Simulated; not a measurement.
# TlBr, a composed functional: a self-consistent calculation at fixed positions

Program: an electronic-structure code (development build), plane waves with its own PAW datasets. The cell is a known structure type with other elements put in, at an estimated volume. It was generated, and needn't be a real material.

## Input

Lengths are in Å, energies in eV and positions fractional. Keys for the starting density, mixing and convergence are left out.

```yaml
crystal:
  lattice:
    - [3.799235, 0.0, 0.0]
    - [0.0, 3.799235, 0.0]
    - [0.0, 0.0, 3.799235]
  atoms:
    - { symbol: Tl, position: [0.5, 0.5, 0.5] }
    - { symbol: Br, position: [0.0, 0.0, 0.0] }
kpoints:
  mp_grid: { grid: [5, 5, 5], shift: [0.0, 0.0, 0.0] }
magnetization:
  spin_polarized: false
scf:
  occupations: { method: gaussian, width: 0.1402 }
  lower_state_search: "off"
hamiltonian:
  pseudopotentials: { kind: paw }
  xc: { exchange: r2scan, correlation: pbesol }
basis:
  ecutwfc: 500
```

## Result

- Free energy: -14273.9328 eV per cell, -7136.9664 eV per atom (its zero depends on the PAW datasets)
- Energy extrapolated to zero smearing: -14273.9328 eV per cell
- Valence electrons: 20
- k-points at the start of the run: 10
- Spin: not polarised

Electrons near each atom are the smooth valence density's integral over a sphere (radii in Å: Tl 1.40, Br 1.40). The spheres may overlap, only waves up to 11 Å⁻¹ are summed, and the values aren't ionic charges.

| Atom | Electrons |
|---|---|
| Tl 1 | 11.17 |
| Br 2 | 6.14 |

Long-wave Fourier components of the smooth valence density, as its integral over the cell times exp(-iG·r), in electrons:

| h k l | d, Å | Re | Im |
|---|---|---|---|
| 0 0 1 | 3.799 | -4.40 | 0.00 |
| 0 1 0 | 3.799 | -4.40 | 0.00 |
| 1 0 0 | 3.799 | -4.40 | 0.00 |
| 0 1 1 | 2.687 | 8.42 | 0.00 |
| 0 1 -1 | 2.687 | 8.42 | 0.00 |
| 1 0 1 | 2.687 | 8.42 | 0.00 |
| 1 0 -1 | 2.687 | 8.42 | 0.00 |
| 1 1 0 | 2.687 | 8.42 | 0.00 |
| 1 -1 0 | 2.687 | 8.42 | 0.00 |
| 1 1 1 | 2.193 | -3.44 | 0.00 |
| 1 1 -1 | 2.193 | -3.44 | 0.00 |
| 1 -1 1 | 2.193 | -3.44 | 0.00 |
| 1 -1 -1 | 2.193 | -3.44 | 0.00 |
| 0 0 2 | 1.900 | 4.00 | 0.00 |

This state isn't known to be the ground state.
